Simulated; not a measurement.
# Er2NIn, r2SCAN: a self-consistent calculation at fixed positions

Program: an electronic-structure code (development build), plane waves with its own PAW datasets. The cell is a known structure type with other elements put in, at an estimated volume. It was generated, and needn't be a real material.

## Input

Lengths are in Å, energies in eV and positions fractional. Keys for the starting density, mixing and convergence are left out.

```yaml
crystal:
  lattice:
    - [3.354411, 0.0, 0.0]
    - [0.0, 3.354411, 0.0]
    - [0.0, 0.0, 7.305355]
  atoms:
    - { symbol: Er, position: [0.5, 0.5, 0.21628] }
    - { symbol: Er, position: [0.5, 0.5, 0.78372] }
    - { symbol: "N", position: [0.0, 0.0, 0.0] }
    - { symbol: In, position: [0.0, 0.0, 0.5] }
kpoints:
  mp_grid: { grid: [5, 5, 3], shift: [0.5, 0.5, 0.5] }
magnetization:
  spin_polarized: false
scf:
  occupations: { method: gaussian, width: 0.0141 }
  lower_state_search: standard
hamiltonian:
  pseudopotentials: { kind: paw }
  xc: r2scan
basis:
  ecutwfc: 500
```

## Result

- Free energy: -30191.2216 eV per cell, -7547.8054 eV per atom (its zero depends on the PAW datasets)
- Energy extrapolated to zero smearing: -30191.2184 eV per cell
- Valence electrons: 62
- k-points at the start of the run: 38 (the crystal's symmetry wasn't imposed)
- Spin: not polarised

Electrons near each atom are the smooth valence density's integral over a sphere (radii in Å: Er 1.40, N 1.02, In 1.40). The spheres may overlap, only waves up to 11 Å⁻¹ are summed, and the values aren't ionic charges.

| Atom | Electrons |
|---|---|
| Er 1 | 19.96 |
| Er 2 | 19.96 |
| N 3 | 4.54 |
| In 4 | 11.67 |

Long-wave Fourier components of the smooth valence density, as its integral over the cell times exp(-iG·r), in electrons:

| h k l | d, Å | Re | Im |
|---|---|---|---|
| 0 0 1 | 7.305 | 1.53 | 0.00 |
| 0 0 2 | 3.653 | -16.7 | 0.00 |
| 0 1 0 | 3.354 | -18.9 | 0.00 |
| 1 0 0 | 3.354 | -18.9 | 0.00 |
| 0 1 1 | 3.048 | -10.3 | 0.00 |
| 0 1 -1 | 3.048 | -10.3 | 0.00 |
| 1 0 1 | 3.048 | -10.3 | 0.00 |
| 1 0 -1 | 3.048 | -10.3 | 0.00 |
| 0 1 2 | 2.471 | 32.0 | 0.00 |
| 0 1 -2 | 2.471 | 32.0 | 0.00 |
| 1 0 2 | 2.471 | 32.0 | 0.00 |
| 1 0 -2 | 2.471 | 32.0 | 0.00 |
| 0 0 3 | 2.435 | -18.0 | 0.00 |
| 1 1 0 | 2.372 | 32.9 | 0.00 |

This state isn't known to be the ground state.
